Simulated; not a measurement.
# Ti4Zr6Ga6, a composed functional +U: a self-consistent calculation at fixed positions

Program: an electronic-structure code (development build), plane waves with its own PAW datasets. The cell is strained, with displaced atoms. It was generated, and needn't be a real material.

## Input

Lengths are in Å, energies in eV and positions fractional. Keys for the starting density, mixing and convergence are left out.

```yaml
crystal:
  lattice:
    - [7.8258, -0.134792, -0.087855]
    - [-4.029633, 6.826758, 0.12161]
    - [-0.061103, 0.062386, 5.594955]
  atoms:
    - { symbol: Ti, position: [0.330486, 0.678543, 0.018492] }
    - { symbol: Ti, position: [0.659302, 0.330748, 0.50562] }
    - { symbol: Ti, position: [0.646186, 0.31776, 0.001017] }
    - { symbol: Ti, position: [0.333104, 0.661235, 0.49059] }
    - { symbol: Zr, position: [0.243046, 0.001447, 0.270715] }
    - { symbol: Zr, position: [0.239658, 0.248441, 0.768503] }
    - { symbol: Zr, position: [0.984198, 0.23724, 0.229794] }
    - { symbol: Zr, position: [0.767704, 0.998287, 0.751975] }
    - { symbol: Zr, position: [0.756413, 0.748529, 0.22641] }
    - { symbol: Zr, position: [0.993345, 0.737455, 0.748423] }
    - { symbol: Ga, position: [0.610798, 0.009082, 0.254629] }
    - { symbol: Ga, position: [0.623384, 0.607132, 0.770448] }
    - { symbol: Ga, position: [0.000149, 0.59977, 0.25438] }
    - { symbol: Ga, position: [0.389391, 0.993998, 0.737419] }
    - { symbol: Ga, position: [0.392212, 0.395474, 0.261831] }
    - { symbol: Ga, position: [0.010254, 0.381021, 0.752164] }
kpoints:
  mp_grid: { grid: [3, 3, 3], shift: [0.5, 0.5, 0.0] }
magnetization:
  spin_polarized: false
scf:
  occupations: { method: gaussian, width: 0.2364 }
  lower_state_search: "off"
hamiltonian:
  pseudopotentials: { kind: paw }
  xc: { exchange: { b88: 0.7, rpbe: 0.3 }, correlation: pbe }
  hubbard:
    projectors: all-electron-ortho-atomic
    sites: [{ species: Ti, l: d, u_eff: 5.3 }]
basis:
  ecutwfc: 420
```

## Result

- Free energy: -57929.8032 eV per cell, -3620.6127 eV per atom (its zero depends on the PAW datasets)
- Energy extrapolated to zero smearing: -57929.6771 eV per cell
- Valence electrons: 198
- k-points at the start of the run: 14
- Spin: not polarised

Electrons near each atom are the smooth valence density's integral over a sphere (radii in Å: Ti 1.40, Zr 1.40, Ga 1.40). The spheres may overlap, only waves up to 11 Å⁻¹ are summed, and the values aren't ionic charges.

| Atom | Electrons |
|---|---|
| Ti 1 | 10.77 |
| Ti 2 | 10.79 |
| Ti 3 | 10.82 |
| Ti 4 | 10.75 |
| Zr 5 | 10.03 |
| Zr 6 | 10.07 |
| Zr 7 | 10.09 |
| Zr 8 | 10.07 |
| Zr 9 | 10.04 |
| Zr 10 | 10.08 |
| Ga 11 | 12.48 |
| Ga 12 | 12.49 |
| Ga 13 | 12.44 |
| Ga 14 | 12.43 |
| Ga 15 | 12.44 |
| Ga 16 | 12.49 |

Eigenvalues of the Hubbard occupation matrices (for one spin):

- Ti 1 3d: 0.08 0.10 0.24 0.29 0.63
- Ti 2 3d: 0.10 0.11 0.18 0.25 0.70
- Ti 3 3d: 0.10 0.12 0.16 0.26 0.70
- Ti 4 3d: 0.08 0.12 0.25 0.29 0.59

Long-wave Fourier components of the smooth valence density, as its integral over the cell times exp(-iG·r), in electrons:

| h k l | d, Å | Re | Im |
|---|---|---|---|
| 1 -1 0 | 6.871 | -12.7 | -0.20 |
| 0 1 0 | 6.755 | -12.7 | -1.59 |
| 1 0 0 | 6.671 | -11.9 | 0.42 |
| 0 0 1 | 5.593 | 1.70 | -1.36 |
| 1 -1 -1 | 4.403 | 1.89 | -0.41 |
| 0 1 1 | 4.355 | 0.01 | 0.73 |
| 1 0 -1 | 4.302 | 1.92 | 0.62 |
| 1 -1 1 | 4.275 | 3.81 | 4.72 |
| 1 0 1 | 4.270 | 0.02 | 5.18 |
| 0 1 -1 | 4.262 | -1.67 | -0.12 |
| 1 -2 0 | 3.962 | -11.0 | 1.47 |
| 2 -1 0 | 3.910 | -4.86 | 7.04 |
| 1 1 0 | 3.846 | -7.43 | 1.53 |
| 2 -2 0 | 3.436 | -2.37 | -1.35 |

This state isn't known to be the ground state.
